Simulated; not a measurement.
# Li2O8P2Cu2, PBE: a self-consistent calculation at fixed positions

Program: an electronic-structure code (development build), plane waves with its own PAW datasets. The cell is a known structure type with other elements put in, then strained and with its atoms displaced. It was generated, and needn't be a real material.

## Input

Lengths are in Å, energies in eV and positions fractional. Keys for the starting density, mixing and convergence are left out.

```yaml
crystal:
  lattice:
    - [2.59871, 4.195011, 0.013581]
    - [2.755612, -4.298452, 0.073958]
    - [-0.100056, 0.045496, -6.225639]
  atoms:
    - { symbol: Li, position: [0.67012, 0.321633, 0.754882] }
    - { symbol: Li, position: [0.32162, 0.670739, 0.248967] }
    - { symbol: O, position: [0.244478, 0.75214, 0.958349] }
    - { symbol: O, position: [0.756711, 0.251092, 0.454246] }
    - { symbol: O, position: [0.757144, 0.247298, 0.044194] }
    - { symbol: O, position: [0.247733, 0.7592, 0.546045] }
    - { symbol: P, position: [0.349969, 0.6478, 0.749342] }
    - { symbol: P, position: [0.650977, 0.34864, 0.251027] }
    - { symbol: O, position: [0.68794, 0.761878, 0.749233] }
    - { symbol: O, position: [0.304584, 0.237583, 0.255564] }
    - { symbol: O, position: [0.760145, 0.695425, 0.24933] }
    - { symbol: O, position: [0.243873, 0.311677, 0.748315] }
    - { symbol: Cu, position: [0.001968, 0.001928, 0.997907] }
    - { symbol: Cu, position: [0.003108, 0.99988, 0.504875] }
kpoints:
  mp_grid: { grid: [4, 4, 3], shift: [0.0, 0.5, 0.5] }
magnetization:
  spin_polarized: false
scf:
  occupations: { method: fermi_dirac }
  lower_state_search: "off"
hamiltonian:
  pseudopotentials: { kind: paw }
  xc: pbe
basis:
  ecutwfc: 420
```

## Result

- Free energy: -19714.7650 eV per cell, -1408.1975 eV per atom (its zero depends on the PAW datasets)
- Energy extrapolated to zero smearing: -19714.6255 eV per cell
- Valence electrons: 102
- k-points at the start of the run: 24
- Spin: not polarised

Electrons near each atom are the smooth valence density's integral over a sphere (radii in Å: Li 1.40, O 0.95, P 1.39, Cu 1.40). The spheres may overlap, only waves up to 11 Å⁻¹ are summed, and the values aren't ionic charges.

| Atom | Electrons |
|---|---|
| Li 1 | 3.27 |
| Li 2 | 3.28 |
| O 3 | 5.86 |
| O 4 | 5.87 |
| O 5 | 5.87 |
| O 6 | 5.85 |
| P 7 | 9.53 |
| P 8 | 9.29 |
| O 9 | 5.93 |
| O 10 | 5.88 |
| O 11 | 5.81 |
| O 12 | 5.87 |
| Cu 13 | 18.41 |
| Cu 14 | 18.43 |

Long-wave Fourier components of the smooth valence density, as its integral over the cell times exp(-iG·r), in electrons:

| h k l | d, Å | Re | Im |
|---|---|---|---|
| 0 0 1 | 6.223 | -0.14 | 0.68 |
| 0 1 0 | 4.604 | 25.1 | -0.17 |
| 1 0 0 | 4.451 | 25.0 | -0.67 |
| 1 -1 0 | 4.244 | 26.3 | -0.14 |
| 0 1 -1 | 3.764 | 6.09 | -0.58 |
| 1 0 -1 | 3.654 | -5.89 | 0.17 |
| 0 1 1 | 3.641 | -6.11 | 0.61 |
| 1 0 1 | 3.587 | 6.13 | 0.51 |
| 1 -1 1 | 3.529 | -8.75 | 1.23 |
| 1 -1 -1 | 3.484 | 8.08 | -0.14 |
| 0 0 2 | 3.111 | 19.7 | -0.41 |
| 1 1 0 | 2.675 | 33.9 | -0.74 |
| 0 1 -2 | 2.621 | 31.9 | 0.47 |
| 1 0 -2 | 2.574 | 32.7 | 0.19 |

This state isn't known to be the ground state.
